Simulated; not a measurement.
# FeSb, PBE +U: a self-consistent calculation at fixed positions

Program: an electronic-structure code (development build), plane waves with its own PAW datasets. The cell is a known structure type with other elements put in, at an estimated volume. It was generated, and needn't be a real material.

## Input

Lengths are in Å, energies in eV and positions fractional. Keys for the starting density, mixing and convergence are left out.

```yaml
crystal:
  lattice:
    - [0.0, 2.74750136, 2.74750136]
    - [2.74750136, 0.0, 2.74750136]
    - [2.74750136, 2.74750136, 0.0]
  atoms:
    - { symbol: Fe, position: [0.0, 0.0, 0.0], spin: 5.0 }
    - { symbol: Sb, position: [0.5, 0.5, 0.5] }
kpoints:
  mp_grid: { grid: [6, 6, 6], shift: [0.0, 0.0, 0.0] }
magnetization:
  spin_polarized: true
scf:
  occupations: { method: gaussian, width: 0.0138 }
hamiltonian:
  pseudopotentials: { kind: paw }
  xc: pbe
  hubbard:
    projectors: all-electron-ortho-atomic
    sites: [{ species: Fe, l: d, u_eff: 1.84 }]
basis:
  ecutwfc: 420
```

## Result

- Free energy: -10963.0829 eV per cell, -5481.5414 eV per atom (its zero depends on the PAW datasets)
- Energy extrapolated to zero smearing: -10963.0828 eV per cell
- Valence electrons: 31
- k-points at the start of the run: 112 (the crystal's symmetry wasn't imposed)
- Spin: collinear
- Total spin moment of the cell: about 2.8 μB

Electrons near each atom are the smooth valence density's integral over a sphere (radii in Å: Fe 1.40, Sb 1.40). The spheres may overlap, only waves up to 11 Å⁻¹ are summed, and the values aren't ionic charges. The spin moments are the program's own, from other spheres that don't overlap.

| Atom | Electrons | Spin moment, μB |
|---|---|---|
| Fe 1 | 15.35 | 2.89 |
| Sb 2 | 13.18 | -0.10 |

Eigenvalues of the Hubbard occupation matrices (spin up; spin down):

- Fe 1 3d: 0.92 0.92 0.98 0.99 0.99; 0.09 0.09 0.25 0.54 0.94

Long-wave Fourier components of the smooth valence density, as its integral over the cell times exp(-iG·r), in electrons:

| h k l | d, Å | Re | Im |
|---|---|---|---|
| 0 0 1 | 3.172 | 2.46 | 0.00 |
| 0 1 0 | 3.172 | 2.46 | 0.00 |
| 1 0 0 | 3.172 | 2.46 | 0.00 |
| 1 1 1 | 3.172 | 2.46 | 0.00 |
| 0 1 1 | 2.748 | 19.1 | 0.00 |
| 1 0 1 | 2.748 | 18.9 | 0.00 |
| 1 1 0 | 2.748 | 18.9 | 0.00 |
| 0 1 -1 | 1.943 | 13.8 | 0.00 |
| 1 0 -1 | 1.943 | 13.8 | 0.00 |
| 1 1 2 | 1.943 | 13.8 | 0.00 |
| 1 2 1 | 1.943 | 13.8 | 0.00 |
| 1 -1 0 | 1.943 | 13.8 | 0.00 |
| 2 1 1 | 1.943 | 13.8 | 0.00 |
| 0 1 2 | 1.657 | 2.42 | 0.00 |

This state isn't known to be the ground state.
